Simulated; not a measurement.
# Cs2Ti2S4, revPBE with spin-orbit coupling: a self-consistent calculation at fixed positions

Program: an electronic-structure code (development build), plane waves with its own PAW datasets. The cell is a known structure type with other elements put in, at an estimated volume. It was generated, and needn't be a real material.

## Input

Lengths are in Å, energies in eV and positions fractional. Keys for the starting density, mixing and convergence are left out.

```yaml
crystal:
  lattice:
    - [4.83582146, 0.0, 0.0]
    - [0.0, 9.45683449, 0.0]
    - [0.03665482, 0.0, 4.83953547]
  atoms:
    - { symbol: Cs, position: [0.75, 0.1976, 0.25] }
    - { symbol: Cs, position: [0.25, 0.8024, 0.75] }
    - { symbol: Ti, position: [0.75, 0.5938, 0.25], spin: 1, spin_axis: [1.0, 0.0, 0.0] }
    - { symbol: Ti, position: [0.25, 0.4062, 0.75], spin: 1, spin_axis: [1.0, 0.0, 0.0] }
    - { symbol: S, position: [0.75, 0.849, 0.25] }
    - { symbol: S, position: [0.25, 0.151, 0.75] }
    - { symbol: S, position: [0.25, 0.5, 0.25] }
    - { symbol: S, position: [0.75, 0.5, 0.75] }
kpoints:
  mp_grid: { grid: [4, 2, 4], shift: [0.5, 0.0, 0.0] }
magnetization:
  noncollinear: true
  spin_orbit: true
scf:
  occupations: { method: methfessel_paxton, width: 0.1073 }
hamiltonian:
  pseudopotentials: { kind: paw_fr }
  xc: revpbe
basis:
  ecutwfc: 420
```

## Result

- Free energy: -19996.7472 eV per cell, -2499.5934 eV per atom (its zero depends on the PAW datasets)
- Energy extrapolated to zero smearing: -19996.7491 eV per cell
- Valence electrons: 66
- k-points at the start of the run: 16
- Spin: spinor wavefunctions
- Total spin moment of the cell: about (2.0, 0.0, 0.0) μB

Electrons near each atom are the smooth valence density's integral over a sphere (radii in Å: Cs 1.40, Ti 1.40, S 1.32). The spheres may overlap, only waves up to 11 Å⁻¹ are summed, and the values aren't ionic charges. The spin moments are the program's own, under a smooth weight round each atom that overlaps its neighbours', so an atom can show some of a neighbour's spin and they needn't add up to the total.

| Atom | Electrons | Spin moment (x, y, z), μB |
|---|---|---|
| Cs 1 | 6.73 | 0.00, 0.00, 0.00 |
| Cs 2 | 6.73 | 0.00, 0.00, 0.00 |
| Ti 3 | 10.75 | 0.84, 0.00, 0.00 |
| Ti 4 | 10.75 | 0.84, 0.00, 0.00 |
| S 5 | 5.27 | -0.07, 0.00, 0.00 |
| S 6 | 5.27 | -0.07, 0.00, 0.00 |
| S 7 | 5.42 | 0.02, 0.00, 0.00 |
| S 8 | 5.42 | 0.02, 0.00, 0.00 |

Long-wave Fourier components of the smooth valence density, as its integral over the cell times exp(-iG·r), in electrons:

| h k l | d, Å | Re | Im |
|---|---|---|---|
| 0 1 0 | 9.457 | -18.1 | 0.00 |
| 0 2 0 | 4.728 | 4.05 | 0.00 |
| 0 1 1 | 4.308 | 7.26 | 0.00 |
| 0 1 -1 | 4.308 | -7.26 | 0.00 |
| 1 1 0 | 4.306 | -7.26 | 0.00 |
| 1 -1 0 | 4.306 | 7.26 | 0.00 |
| 1 0 1 | 3.434 | 23.5 | 0.00 |
| 1 0 -1 | 3.408 | -23.4 | 0.00 |
| 0 2 1 | 3.382 | -13.1 | 0.00 |
| 0 2 -1 | 3.382 | 13.1 | 0.00 |
| 1 2 0 | 3.381 | 13.1 | 0.00 |
| 1 -2 0 | 3.381 | -13.1 | 0.00 |
| 1 1 1 | 3.228 | -0.96 | 0.00 |
| 1 -1 1 | 3.228 | -0.96 | 0.00 |

This state isn't known to be the ground state.
